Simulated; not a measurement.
# W2O4, r2SCAN +U with spin-orbit coupling: a self-consistent calculation at fixed positions

Program: an electronic-structure code (development build), plane waves with its own PAW datasets. The cell is a known structure type with other elements put in, at an estimated volume. It was generated, and needn't be a real material.

## Input

Lengths are in Å, energies in eV and positions fractional. Keys for the starting density, mixing and convergence are left out.

```yaml
crystal:
  lattice:
    - [4.80901285, 0.0, 0.0]
    - [0.0, 4.80901285, 0.0]
    - [0.0, 0.0, 3.16121266]
  atoms:
    - { symbol: W, position: [0.0, 0.0, 0.0] }
    - { symbol: W, position: [0.5, 0.5, 0.5] }
    - { symbol: O, position: [0.304, 0.304, 0.0] }
    - { symbol: O, position: [0.696, 0.696, 0.0] }
    - { symbol: O, position: [0.804, 0.196, 0.5] }
    - { symbol: O, position: [0.196, 0.804, 0.5] }
kpoints:
  mp_grid: { grid: [4, 4, 6], shift: [0.0, 0.0, 0.5] }
magnetization:
  noncollinear: true
  spin_orbit: true
scf:
  occupations: { method: gaussian, width: 0.0387 }
hamiltonian:
  pseudopotentials: { kind: paw_fr }
  xc: r2scan
  hubbard:
    projectors: all-electron-ortho-atomic
    sites: [{ species: W, l: d, u: 2.15, j: 0.38 }]
basis:
  ecutwfc: 500
```

## Result

- Free energy: -23016.3978 eV per cell, -3836.0663 eV per atom (its zero depends on the PAW datasets)
- Energy extrapolated to zero smearing: -23016.3972 eV per cell
- Valence electrons: 52
- k-points at the start of the run: 18
- Spin: spinor wavefunctions, with every site's spin moment under 0.01 μB

Electrons near each atom are the smooth valence density's integral over a sphere (radii in Å: W 1.40, O 0.95). The spheres may overlap, only waves up to 11 Å⁻¹ are summed, and the values aren't ionic charges.

| Atom | Electrons |
|---|---|
| W 1 | 12.56 |
| W 2 | 12.56 |
| O 3 | 5.79 |
| O 4 | 5.79 |
| O 5 | 5.79 |
| O 6 | 5.79 |

Eigenvalues of the Hubbard occupation matrices (spin and orbital together):

- W 1 5d: 0.23 0.23 0.30 0.30 0.32 0.32 0.50 0.50 0.66 0.66
- W 2 5d: 0.23 0.23 0.30 0.30 0.32 0.32 0.50 0.50 0.66 0.66

Long-wave Fourier components of the smooth valence density, as its integral over the cell times exp(-iG·r), in electrons:

| h k l | d, Å | Re | Im |
|---|---|---|---|
| 1 1 0 | 3.401 | 18.3 | 0.00 |
| 1 -1 0 | 3.401 | 18.3 | 0.00 |
| 0 1 1 | 2.642 | 7.03 | 0.00 |
| 0 1 -1 | 2.642 | 7.03 | 0.00 |
| 1 0 1 | 2.642 | 7.03 | 0.00 |
| 1 0 -1 | 2.642 | 7.03 | 0.00 |
| 0 2 0 | 2.405 | -0.75 | 0.00 |
| 2 0 0 | 2.405 | -0.75 | 0.00 |
| 1 1 1 | 2.315 | -12.8 | 0.00 |
| 1 1 -1 | 2.315 | -12.8 | 0.00 |
| 1 -1 1 | 2.315 | 12.8 | 0.00 |
| 1 -1 -1 | 2.315 | 12.8 | 0.00 |
| 1 2 0 | 2.151 | 8.00 | 0.00 |
| 1 -2 0 | 2.151 | -8.00 | 0.00 |

A later search on this cell and these settings reached a state 276 meV per atom lower, so the state above isn't the ground state.
